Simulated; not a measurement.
# Si4Re2, PBE: a self-consistent calculation at fixed positions

Program: an electronic-structure code (development build), plane waves with its own PAW datasets. The cell is a slab in vacuum. It was generated, and needn't be a real material.

## Input

Lengths are in Å, energies in eV and positions fractional. Keys for the starting density, mixing and convergence are left out.

```yaml
crystal:
  lattice:
    - [3.163614, 0.0, 0.0]
    - [-0.024156, -3.168779, 0.0]
    - [0.0, 0.0, 20.485475]
  atoms:
    - { symbol: Si, position: [0.441174, 0.397782, 0.026657] }
    - { symbol: Si, position: [0.977675, 0.892239, 0.228784] }
    - { symbol: Si, position: [0.872387, 0.983904, 0.099233] }
    - { symbol: Si, position: [0.389142, 0.348953, 0.281476] }
    - { symbol: Re, position: [0.483566, 0.359766, 0.157936] }
    - { symbol: Re, position: [0.057639, 0.842964, 0.348391] }
kpoints:
  mp_grid: { grid: [6, 6, 1], shift: [0.5, 0.0, 0.0] }
magnetization:
  spin_polarized: false
scf:
  occupations: { method: fermi_dirac }
  lower_state_search: "off"
hamiltonian:
  pseudopotentials: { kind: paw }
  xc: pbe
basis:
  ecutwfc: 420
```

## Result

- Free energy: -24274.8974 eV per cell, -4045.8162 eV per atom (its zero depends on the PAW datasets)
- Energy extrapolated to zero smearing: -24274.8434 eV per cell
- Valence electrons: 46
- k-points at the start of the run: 18
- Spin: not polarised

Electrons near each atom are the smooth valence density's integral over a sphere (radii in Å: Si 1.40, Re 1.40). The spheres may overlap, only waves up to 11 Å⁻¹ are summed, and the values aren't ionic charges.

| Atom | Electrons |
|---|---|
| Si 1 | 3.11 |
| Si 2 | 4.03 |
| Si 3 | 4.18 |
| Si 4 | 4.23 |
| Re 5 | 14.15 |
| Re 6 | 13.62 |

Long-wave Fourier components of the smooth valence density, as the integral over the cell of the density times exp(-iG·r), in electrons:

| h k l | d, Å | Re | Im |
|---|---|---|---|
| 0 0 1 | 20.485 | 6.27 | -35.0 |
| 0 0 2 | 10.243 | -12.6 | -3.71 |
| 0 0 3 | 6.829 | 2.04 | -4.83 |
| 0 0 4 | 5.121 | -13.6 | -2.40 |
| 0 0 5 | 4.097 | 0.76 | 16.9 |
| 0 0 6 | 3.414 | 14.9 | -1.90 |
| 0 1 0 | 3.169 | -0.26 | -0.56 |
| 1 0 0 | 3.163 | -0.71 | -4.15 |
| 0 1 1 | 3.131 | -5.47 | -8.08 |
| 0 1 -1 | 3.131 | -5.16 | -7.99 |
| 1 0 1 | 3.127 | -12.7 | 1.96 |
| 1 0 -1 | 3.127 | -5.86 | 1.65 |
| 0 1 2 | 3.027 | -12.1 | 7.71 |
| 0 1 -2 | 3.027 | 11.9 | -7.98 |

This state isn't known to be the ground state.
